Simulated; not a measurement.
# IrRbPbCl6, a composed functional: a self-consistent calculation at fixed positions

Program: an electronic-structure code (development build), plane waves with its own PAW datasets. The cell is a crystal's, with a point defect. It was generated, and needn't be a real material.

## Input

Lengths are in Å, energies in eV and positions fractional. Keys for the starting density, mixing and convergence are left out.

```yaml
crystal:
  lattice:
    - [-0.026609, 4.922949, 4.871135]
    - [4.970187, 0.003842, 4.840685]
    - [4.997957, 4.920269, -0.023929]
  atoms:
    - { symbol: Ir, position: [0.243918, 0.247649, 0.25041] }
    - { symbol: Rb, position: [0.74834, 0.743702, 0.747455] }
    - { symbol: Pb, position: [0.999831, 0.99788, 0.997956] }
    - { symbol: Cl, position: [0.756559, 0.238518, 0.233126] }
    - { symbol: Cl, position: [0.232479, 0.745185, 0.232461] }
    - { symbol: Cl, position: [0.239776, 0.758867, 0.767301] }
    - { symbol: Cl, position: [0.754047, 0.249127, 0.749301] }
    - { symbol: Cl, position: [0.237481, 0.249474, 0.755098] }
    - { symbol: Cl, position: [0.760737, 0.748681, 0.249276] }
kpoints:
  mp_grid: { grid: [3, 3, 3], shift: [0.5, 0.0, 0.0] }
magnetization:
  spin_polarized: false
scf:
  occupations: { method: fermi_dirac, width: 0.0225 }
  lower_state_search: "off"
hamiltonian:
  pseudopotentials: { kind: paw }
  xc: { exchange: r2scan, correlation: pbe }
total_charge: -1
basis:
  ecutwfc: 500
```

## Result

- Free energy: -33641.4042 eV per cell, -3737.9338 eV per atom (its zero depends on the PAW datasets)
- Energy extrapolated to zero smearing: -33641.3932 eV per cell
- Valence electrons: 83
- k-points at the start of the run: 14
- Spin: not polarised

Electrons near each atom are the smooth valence density's integral over a sphere (radii in Å: Ir 1.40, Rb 1.40, Pb 1.40, Cl 1.28). The spheres may overlap, only waves up to 11 Å⁻¹ are summed, and the values aren't ionic charges.

| Atom | Electrons |
|---|---|
| Ir 1 | 15.48 |
| Rb 2 | 7.48 |
| Pb 3 | 12.42 |
| Cl 4 | 6.32 |
| Cl 5 | 6.37 |
| Cl 6 | 6.35 |
| Cl 7 | 6.30 |
| Cl 8 | 6.33 |
| Cl 9 | 6.33 |

Long-wave Fourier components of the smooth valence density, as its integral over the cell times exp(-iG·r), in electrons:

| h k l | d, Å | Re | Im |
|---|---|---|---|
| 1 0 0 | 5.713 | 14.0 | -7.60 |
| 0 0 1 | 5.708 | 13.2 | -7.53 |
| 1 1 1 | 5.672 | 14.5 | 8.22 |
| 0 1 0 | 5.666 | 11.7 | -7.57 |
| 0 1 1 | 4.997 | 1.40 | 0.40 |
| 1 0 1 | 4.920 | 1.38 | -1.57 |
| 1 1 0 | 4.868 | 1.22 | -0.17 |
| 1 1 2 | 3.506 | 16.8 | -0.43 |
| 1 0 -1 | 3.506 | 16.4 | -0.06 |
| 1 -1 0 | 3.505 | 16.3 | -0.23 |
| 1 2 1 | 3.468 | 16.1 | 2.47 |
| 2 1 1 | 3.462 | 16.4 | 0.52 |
| 0 1 -1 | 3.458 | 16.1 | 0.57 |
| 1 -1 -1 | 3.011 | 6.08 | 5.74 |

This state isn't known to be the ground state.
